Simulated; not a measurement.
# NaCs2, B3LYP: a self-consistent calculation at fixed positions

Program: an electronic-structure code (development build), plane waves with its own PAW datasets. The system is an isolated atom, molecule or cluster in a periodic box.

## Input

Lengths are in Å, energies in eV and positions fractional. Keys for the starting density, mixing and convergence are left out.

```yaml
crystal:
  lattice:
    - [11.932613, 0.0, 0.0]
    - [0.0, 11.932613, 0.0]
    - [0.0, 0.0, 11.932613]
  atoms:
    - { symbol: Na, position: [0.5, 0.5, 0.5] }
    - { symbol: Cs, position: [0.313283448, 0.686716552, 0.313283448] }
    - { symbol: Cs, position: [0.686716552, 0.686716552, 0.686716552] }
kpoints:
  mp_grid: { grid: [1, 1, 1], shift: [0, 0, 0] }
magnetization:
  spin_polarized: true
scf:
  occupations: { method: fermi_dirac }
hamiltonian:
  pseudopotentials: { kind: paw }
  xc: b3lyp
basis:
  ecutwfc: 420
```

## Result

- Free energy: -12862.1776 eV per cell, -4287.3925 eV per atom (its zero depends on the PAW datasets)
- Valence electrons: 27
- k-points at the start of the run: 1
- Spin: collinear
- Total spin moment of the cell: about -1.0 μB

Electrons near each atom are the smooth valence density's integral over a sphere (radii in Å: Na 1.40, Cs 1.40). The spheres may overlap, only waves up to 11 Å⁻¹ are summed, and the values aren't ionic charges. The spin moments are the program's own, from other spheres that don't overlap.

| Atom | Electrons | Spin moment, μB |
|---|---|---|
| Na 1 | 8.23 | -0.01 |
| Cs 2 | 6.64 | -0.05 |
| Cs 3 | 6.64 | -0.05 |

Long-wave Fourier components of the smooth valence density, as its integral over the cell times exp(-iG·r), in electrons:

| h k l | d, Å | Re | Im |
|---|---|---|---|
| 0 0 1 | 11.933 | -15.2 | 0.00 |
| 0 1 0 | 11.933 | -15.2 | 15.0 |
| 1 0 0 | 11.933 | -15.2 | 0.00 |
| 0 1 1 | 8.438 | 10.9 | -5.41 |
| 0 1 -1 | 8.438 | 10.9 | -5.41 |
| 1 0 1 | 8.438 | -1.88 | 0.00 |
| 1 0 -1 | 8.438 | 23.6 | 0.00 |
| 1 1 0 | 8.438 | 10.9 | -5.41 |
| 1 -1 0 | 8.438 | 10.9 | 5.41 |
| 1 1 1 | 6.889 | -4.61 | -8.76 |
| 1 1 -1 | 6.889 | -13.7 | 12.8 |
| 1 -1 1 | 6.889 | -4.61 | 8.76 |
| 1 -1 -1 | 6.889 | -13.7 | -12.8 |
| 0 0 2 | 5.966 | -0.97 | 0.00 |

This state isn't known to be the ground state.
